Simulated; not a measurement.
# Li2PbCdS4, r2SCAN: a self-consistent calculation at fixed positions

Program: an electronic-structure code (development build), plane waves with its own PAW datasets. The cell is a known structure type with other elements put in, at an estimated volume. It was generated, and needn't be a real material.

## Input

Lengths are in Å, energies in eV and positions fractional. Keys for the starting density, mixing and convergence are left out.

```yaml
crystal:
  lattice:
    - [-3.34059, 3.34059, 3.997924]
    - [3.34059, -3.34059, 3.997924]
    - [3.34059, 3.34059, -3.997924]
  atoms:
    - { symbol: Li, position: [0.75, 0.25, 0.5] }
    - { symbol: Li, position: [0.25, 0.75, 0.5] }
    - { symbol: Pb, position: [0.5, 0.5, 0.0] }
    - { symbol: Cd, position: [0.0, 0.0, 0.0] }
    - { symbol: S, position: [0.34781, 0.34781, 0.38182] }
    - { symbol: S, position: [0.65219, 0.03401, 0.0] }
    - { symbol: S, position: [0.96599, 0.96599, 0.61818] }
    - { symbol: S, position: [0.03401, 0.65219, 0.0] }
kpoints:
  mp_grid: { grid: [4, 4, 4], shift: [0.5, 0.5, 0.5] }
magnetization:
  spin_polarized: false
scf:
  occupations: { method: fermi_dirac }
  lower_state_search: "off"
hamiltonian:
  pseudopotentials: { kind: paw }
  xc: r2scan
basis:
  ecutwfc: 500
```

## Result

- Free energy: -24225.2085 eV per cell, -3028.1511 eV per atom (its zero depends on the PAW datasets)
- Energy extrapolated to zero smearing: -24225.0766 eV per cell
- Valence electrons: 64
- k-points at the start of the run: 11
- Spin: not polarised

Electrons near each atom are the smooth valence density's integral over a sphere (radii in Å: Li 1.40, Pb 1.40, Cd 1.40, S 1.32). The spheres may overlap, only waves up to 11 Å⁻¹ are summed, and the values aren't ionic charges.

| Atom | Electrons |
|---|---|
| Li 1 | 2.66 |
| Li 2 | 2.66 |
| Pb 3 | 11.71 |
| Cd 4 | 19.60 |
| S 5 | 5.38 |
| S 6 | 5.38 |
| S 7 | 5.38 |
| S 8 | 5.38 |

Long-wave Fourier components of the smooth valence density, as its integral over the cell times exp(-iG·r), in electrons:

| h k l | d, Å | Re | Im |
|---|---|---|---|
| 1 0 0 | 5.127 | 9.99 | 0.00 |
| 0 1 0 | 5.127 | 9.99 | 0.00 |
| 0 1 -1 | 5.127 | 9.99 | 0.00 |
| 1 0 -1 | 5.127 | 9.99 | 0.00 |
| 0 0 1 | 4.724 | 24.8 | 0.00 |
| 1 -1 0 | 4.724 | 24.8 | 0.00 |
| 1 1 -1 | 3.998 | 14.7 | 0.00 |
| 1 -1 1 | 3.341 | 17.1 | 0.00 |
| 1 -1 -1 | 3.341 | 17.1 | 0.00 |
| 1 1 0 | 3.052 | 24.3 | 8.73 |
| 0 2 -1 | 3.052 | 24.3 | -8.73 |
| 1 1 -2 | 3.052 | 24.3 | 8.73 |
| 2 0 -1 | 3.052 | 24.3 | -8.73 |
| 0 1 -2 | 2.799 | 4.45 | 4.87 |

This state isn't known to be the ground state.
